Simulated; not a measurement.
# Cu4Ge2Se6Ru, r2SCAN: a self-consistent calculation at fixed positions

Program: an electronic-structure code (development build), plane waves with its own PAW datasets. The cell is a crystal's, with a point defect. It was generated, and needn't be a real material.

## Input

Lengths are in Å, energies in eV and positions fractional. Keys for the starting density, mixing and convergence are left out.

```yaml
crystal:
  lattice:
    - [6.698331, -0.015361, -0.000194]
    - [3.362623, -5.856407, 0.020221]
    - [2.126993, 0.017116, -6.368802]
  atoms:
    - { symbol: Cu, position: [0.904902, 0.165498, 0.48935] }
    - { symbol: Cu, position: [0.06932, 0.841504, 0.994841] }
    - { symbol: Cu, position: [0.279249, 0.491537, 0.498029] }
    - { symbol: Cu, position: [0.768109, 0.522275, 0.987613] }
    - { symbol: Ge, position: [0.596205, 0.873066, 0.441063] }
    - { symbol: Ge, position: [0.413621, 0.216813, 0.994536] }
    - { symbol: Se, position: [0.293204, 0.150712, 0.366124] }
    - { symbol: Se, position: [0.476969, 0.825845, 0.851412] }
    - { symbol: Se, position: [0.607337, 0.518956, 0.409401] }
    - { symbol: Se, position: [0.135478, 0.51468, 0.814014] }
    - { symbol: Se, position: [0.976959, 0.878802, 0.362149] }
    - { symbol: Se, position: [0.772168, 0.153866, 0.922995] }
    - { symbol: Ru, position: [0.170224, 0.059243, 0.710286] }
kpoints:
  mp_grid: { grid: [3, 3, 3], shift: [0.0, 0.0, 0.5] }
magnetization:
  spin_polarized: false
scf:
  occupations: { method: fermi_dirac }
  lower_state_search: "off"
hamiltonian:
  pseudopotentials: { kind: paw }
  xc: r2scan
basis:
  ecutwfc: 500
```

## Result

- Free energy: -73885.2620 eV per cell, -5683.4817 eV per atom (its zero depends on the PAW datasets)
- Energy extrapolated to zero smearing: -73885.1477 eV per cell
- Valence electrons: 216
- k-points at the start of the run: 14
- Spin: not polarised

Electrons near each atom are the smooth valence density's integral over a sphere (radii in Å: Cu 1.40, Ge 1.40, Se 1.40, Ru 1.40). The spheres may overlap, only waves up to 11 Å⁻¹ are summed, and the values aren't ionic charges.

| Atom | Electrons |
|---|---|
| Cu 1 | 19.21 |
| Cu 2 | 19.01 |
| Cu 3 | 19.14 |
| Cu 4 | 18.52 |
| Ge 5 | 13.36 |
| Ge 6 | 13.23 |
| Se 7 | 15.70 |
| Se 8 | 15.32 |
| Se 9 | 15.31 |
| Se 10 | 15.51 |
| Se 11 | 15.47 |
| Se 12 | 15.62 |
| Ru 13 | 15.66 |

Long-wave Fourier components of the smooth valence density, as its integral over the cell times exp(-iG·r), in electrons:

| h k l | d, Å | Re | Im |
|---|---|---|---|
| 0 0 1 | 6.369 | -6.80 | 12.3 |
| 0 1 0 | 5.849 | 12.5 | -4.92 |
| 1 1 0 | 5.598 | 15.0 | -4.22 |
| 1 0 0 | 5.568 | 11.5 | -10.1 |
| 1 0 1 | 4.934 | 17.9 | 20.0 |
| 1 1 1 | 4.933 | 3.88 | 0.72 |
| 0 1 -1 | 4.323 | -2.72 | 13.9 |
| 0 1 1 | 4.293 | -1.83 | 8.94 |
| 1 1 -1 | 3.726 | -12.5 | 4.99 |
| 1 0 -1 | 3.707 | -8.98 | 8.55 |
| 1 2 0 | 3.333 | 10.2 | -8.19 |
| 1 -1 0 | 3.313 | 17.6 | -3.40 |
| 2 1 1 | 3.289 | 2.83 | -13.2 |
| 0 0 2 | 3.184 | 64.6 | 68.9 |

This state isn't known to be the ground state.
